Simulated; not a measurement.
# Ag4Sc4O8, PBE: a self-consistent calculation at fixed positions

Program: an electronic-structure code (development build), plane waves with its own PAW datasets. The cell is strained, with displaced atoms. It was generated, and needn't be a real material.

## Input

Lengths are in Å, energies in eV and positions fractional. Keys for the starting density, mixing and convergence are left out.

```yaml
crystal:
  lattice:
    - [4.906042, 2.901223, 0.013041]
    - [-1.622745, 2.879396, 0.027236]
    - [-0.027192, 0.10479, 12.732165]
  atoms:
    - { symbol: Ag, position: [0.174453, 0.494084, 0.2491] }
    - { symbol: Ag, position: [0.652215, 0.02114, 0.264266] }
    - { symbol: Ag, position: [0.34948, 0.022504, 0.753992] }
    - { symbol: Ag, position: [0.832831, 0.459223, 0.739219] }
    - { symbol: Sc, position: [0.977979, 0.969991, 0.991781] }
    - { symbol: Sc, position: [0.458107, 0.508991, 0.020404] }
    - { symbol: Sc, position: [0.006102, 0.928989, 0.501442] }
    - { symbol: Sc, position: [0.482474, 0.480633, 0.506107] }
    - { symbol: O, position: [0.174748, 0.504316, 0.078054] }
    - { symbol: O, position: [0.699023, 0.983398, 0.069959] }
    - { symbol: O, position: [0.355347, 0.026614, 0.597831] }
    - { symbol: O, position: [0.839599, 0.515424, 0.597458] }
    - { symbol: O, position: [0.11078, 0.545232, 0.413081] }
    - { symbol: O, position: [0.679793, 0.955762, 0.43732] }
    - { symbol: O, position: [0.31985, 0.047745, 0.930664] }
    - { symbol: O, position: [0.802499, 0.499534, 0.934263] }
kpoints:
  mp_grid: { grid: [3, 5, 2], shift: [0.0, 0.5, 0.0] }
magnetization:
  spin_polarized: false
scf:
  occupations: { method: fermi_dirac }
  lower_state_search: "off"
hamiltonian:
  pseudopotentials: { kind: paw }
  xc: pbe
basis:
  ecutwfc: 420
```

## Result

- Free energy: -43456.6345 eV per cell, -2716.0397 eV per atom (its zero depends on the PAW datasets)
- Energy extrapolated to zero smearing: -43456.6318 eV per cell
- Valence electrons: 168
- k-points at the start of the run: 16
- Spin: not polarised

Electrons near each atom are the smooth valence density's integral over a sphere (radii in Å: Ag 1.40, Sc 1.40, O 0.95). The spheres may overlap, only waves up to 11 Å⁻¹ are summed, and the values aren't ionic charges.

| Atom | Electrons |
|---|---|
| Ag 1 | 17.97 |
| Ag 2 | 17.85 |
| Ag 3 | 18.05 |
| Ag 4 | 18.31 |
| Sc 5 | 10.29 |
| Sc 6 | 10.38 |
| Sc 7 | 10.33 |
| Sc 8 | 9.72 |
| O 9 | 5.78 |
| O 10 | 5.68 |
| O 11 | 5.70 |
| O 12 | 5.76 |
| O 13 | 5.73 |
| O 14 | 5.68 |
| O 15 | 5.67 |
| O 16 | 5.66 |

Long-wave Fourier components of the smooth valence density, as the integral over the cell of the density times exp(-iG·r), in electrons:

| h k l | d, Å | Re | Im |
|---|---|---|---|
| 0 0 1 | 12.731 | -1.16 | 0.83 |
| 0 0 2 | 6.365 | -6.11 | -3.09 |
| 1 0 0 | 5.698 | -1.48 | -0.19 |
| 1 0 1 | 5.210 | -3.26 | -4.10 |
| 1 0 -1 | 5.193 | 1.92 | -2.97 |
| 1 0 2 | 4.255 | 2.93 | 2.67 |
| 0 0 3 | 4.244 | 11.3 | -1.03 |
| 1 0 -2 | 4.237 | 4.59 | 0.06 |
| 1 0 3 | 3.410 | 2.96 | 5.35 |
| 1 0 -3 | 3.397 | -1.05 | 6.42 |
| 0 1 0 | 3.304 | -0.70 | -2.24 |
| 0 1 1 | 3.211 | 5.18 | -0.63 |
| 0 1 -1 | 3.186 | -5.23 | -5.19 |
| 0 0 4 | 3.183 | 63.0 | -2.35 |

This state isn't known to be the ground state.
